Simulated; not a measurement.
# F10La4Mn2, r2SCAN: a self-consistent calculation at fixed positions

Program: an electronic-structure code (development build), plane waves with its own PAW datasets. The cell is a known structure type with other elements put in, at an estimated volume. It was generated, and needn't be a real material.

## Input

Lengths are in Å, energies in eV and positions fractional. Keys for the starting density, mixing and convergence are left out.

```yaml
crystal:
  lattice:
    - [0.0, 5.618492, 0.0]
    - [5.686623, -2.809246, 0.0]
    - [3.17698, 0.0, -7.788834]
  atoms:
    - { symbol: F, position: [0.2098, 0.0, 0.75] }
    - { symbol: F, position: [0.7902, 0.0, 0.25] }
    - { symbol: F, position: [0.0256, 0.3544, 0.8544] }
    - { symbol: F, position: [0.6712, 0.6456, 0.6456] }
    - { symbol: F, position: [0.9744, 0.6456, 0.1456] }
    - { symbol: F, position: [0.3288, 0.3544, 0.3544] }
    - { symbol: La, position: [0.6477, 0.277, 0.7507] }
    - { symbol: La, position: [0.3707, 0.723, 0.7493] }
    - { symbol: La, position: [0.3523, 0.723, 0.2493] }
    - { symbol: La, position: [0.6293, 0.277, 0.2507] }
    - { symbol: Mn, position: [0.0, 0.0, 0.0] }
    - { symbol: Mn, position: [0.0, 0.0, 0.5] }
    - { symbol: F, position: [0.3941, 0.1732, 0.0442] }
    - { symbol: F, position: [0.2209, 0.8268, 0.4558] }
    - { symbol: F, position: [0.6059, 0.8268, 0.9558] }
    - { symbol: F, position: [0.7791, 0.1732, 0.5442] }
kpoints:
  mp_grid: { grid: [4, 4, 3], shift: [0.0, 0.5, 0.0] }
magnetization:
  spin_polarized: false
scf:
  occupations: { method: fermi_dirac, width: 0.0369 }
  lower_state_search: "off"
hamiltonian:
  pseudopotentials: { kind: paw }
  xc: r2scan
basis:
  ecutwfc: 500
```

## Result

- Free energy: -40972.3658 eV per cell, -2560.7729 eV per atom (its zero depends on the PAW datasets)
- Energy extrapolated to zero smearing: -40972.3300 eV per cell
- Valence electrons: 144
- k-points at the start of the run: 16
- Spin: not polarised

Electrons near each atom are the smooth valence density's integral over a sphere (radii in Å: F 0.96, La 1.40, Mn 1.40). The spheres may overlap, only waves up to 11 Å⁻¹ are summed, and the values aren't ionic charges.

| Atom | Electrons |
|---|---|
| F 1 | 6.77 |
| F 2 | 6.77 |
| F 3 | 6.84 |
| F 4 | 6.84 |
| F 5 | 6.84 |
| F 6 | 6.84 |
| La 7 | 8.49 |
| La 8 | 8.49 |
| La 9 | 8.49 |
| La 10 | 8.49 |
| Mn 11 | 14.39 |
| Mn 12 | 14.39 |
| F 13 | 6.78 |
| F 14 | 6.78 |
| F 15 | 6.78 |
| F 16 | 6.78 |

Long-wave Fourier components of the smooth valence density, as its integral over the cell times exp(-iG·r), in electrons:

| h k l | d, Å | Re | Im |
|---|---|---|---|
| 0 1 0 | 5.266 | 30.5 | 0.00 |
| 1 0 0 | 4.957 | 9.23 | 0.00 |
| 1 -1 0 | 4.957 | 9.23 | 0.00 |
| 1 0 1 | 4.566 | -1.97 | 0.00 |
| 1 -1 -1 | 4.566 | 1.97 | 0.00 |
| 0 1 2 | 3.917 | 36.2 | 0.00 |
| 0 0 2 | 3.894 | 2.70 | 0.00 |
| 1 0 -1 | 3.881 | 0.88 | 0.00 |
| 1 -1 1 | 3.881 | -0.88 | 0.00 |
| 1 0 2 | 3.367 | 38.1 | 0.00 |
| 1 -1 -2 | 3.367 | 38.1 | 0.00 |
| 1 1 1 | 3.136 | 3.88 | 0.00 |
| 1 -2 -1 | 3.136 | -3.88 | 0.00 |
| 1 1 0 | 2.977 | 25.4 | 0.00 |

This state isn't known to be the ground state.
